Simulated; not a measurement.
# Au2In4Yb2, r2SCAN: a self-consistent calculation at fixed positions

Program: an electronic-structure code (development build), plane waves with its own PAW datasets. The cell matches entry 4027821 of the Crystallography Open Database, at 0.969 times its volume per atom.

## Input

Lengths are in Å, energies in eV and positions fractional. Keys for the starting density, mixing and convergence are left out.

```yaml
crystal:
  lattice:
    - [2.25548863, 5.3253081, 0.0]
    - [2.25548863, -5.3253081, 0.0]
    - [0.0, 0.0, -7.47245017]
  atoms:
    - { symbol: Au, position: [0.78901, 0.21099, 0.75] }
    - { symbol: Au, position: [0.21099, 0.78901, 0.25] }
    - { symbol: In, position: [0.36479, 0.63521, 0.94911] }
    - { symbol: In, position: [0.63521, 0.36479, 0.44911] }
    - { symbol: In, position: [0.63521, 0.36479, 0.05089] }
    - { symbol: In, position: [0.36479, 0.63521, 0.55089] }
    - { symbol: Yb, position: [0.07562, 0.92438, 0.75] }
    - { symbol: Yb, position: [0.92438, 0.07562, 0.25] }
kpoints:
  mp_grid: { grid: [4, 4, 3], shift: [0.5, 0.5, 0.0] }
magnetization:
  spin_polarized: true
scf:
  occupations: { method: fermi_dirac }
hamiltonian:
  pseudopotentials: { kind: paw }
  xc: r2scan
basis:
  ecutwfc: 500
```

## Result

- Free energy: -76391.0460 eV per cell, -9548.8808 eV per atom (its zero depends on the PAW datasets)
- Energy extrapolated to zero smearing: -76390.9179 eV per cell
- Valence electrons: 138
- k-points at the start of the run: 12
- Spin: collinear, with every site's spin moment under 0.01 μB

Electrons near each atom are the smooth valence density's integral over a sphere (radii in Å: Au 1.40, In 1.40, Yb 1.40). The spheres may overlap, only waves up to 11 Å⁻¹ are summed, and the values aren't ionic charges.

| Atom | Electrons |
|---|---|
| Au 1 | 18.02 |
| Au 2 | 18.02 |
| In 3 | 11.58 |
| In 4 | 11.58 |
| In 5 | 11.58 |
| In 6 | 11.58 |
| Yb 7 | 22.01 |
| Yb 8 | 22.01 |

Long-wave Fourier components of the smooth valence density, as its integral over the cell times exp(-iG·r), in electrons:

| h k l | d, Å | Re | Im |
|---|---|---|---|
| 1 -1 0 | 5.325 | -9.83 | 0.00 |
| 1 -1 1 | 4.337 | 5.48 | 0.00 |
| 1 -1 -1 | 4.337 | -5.48 | 0.00 |
| 0 1 0 | 4.154 | 16.0 | 0.00 |
| 1 0 0 | 4.154 | 16.0 | 0.00 |
| 0 0 2 | 3.736 | -35.6 | 0.00 |
| 0 1 1 | 3.631 | 1.52 | 0.00 |
| 0 1 -1 | 3.631 | -1.52 | 0.00 |
| 1 0 1 | 3.631 | -1.52 | 0.00 |
| 1 0 -1 | 3.631 | 1.52 | 0.00 |
| 1 -1 2 | 3.058 | -1.39 | 0.00 |
| 1 -1 -2 | 3.058 | -1.39 | 0.00 |
| 1 -2 0 | 2.790 | 13.3 | 0.00 |
| 2 -1 0 | 2.790 | 13.3 | 0.00 |

This state isn't known to be the ground state.
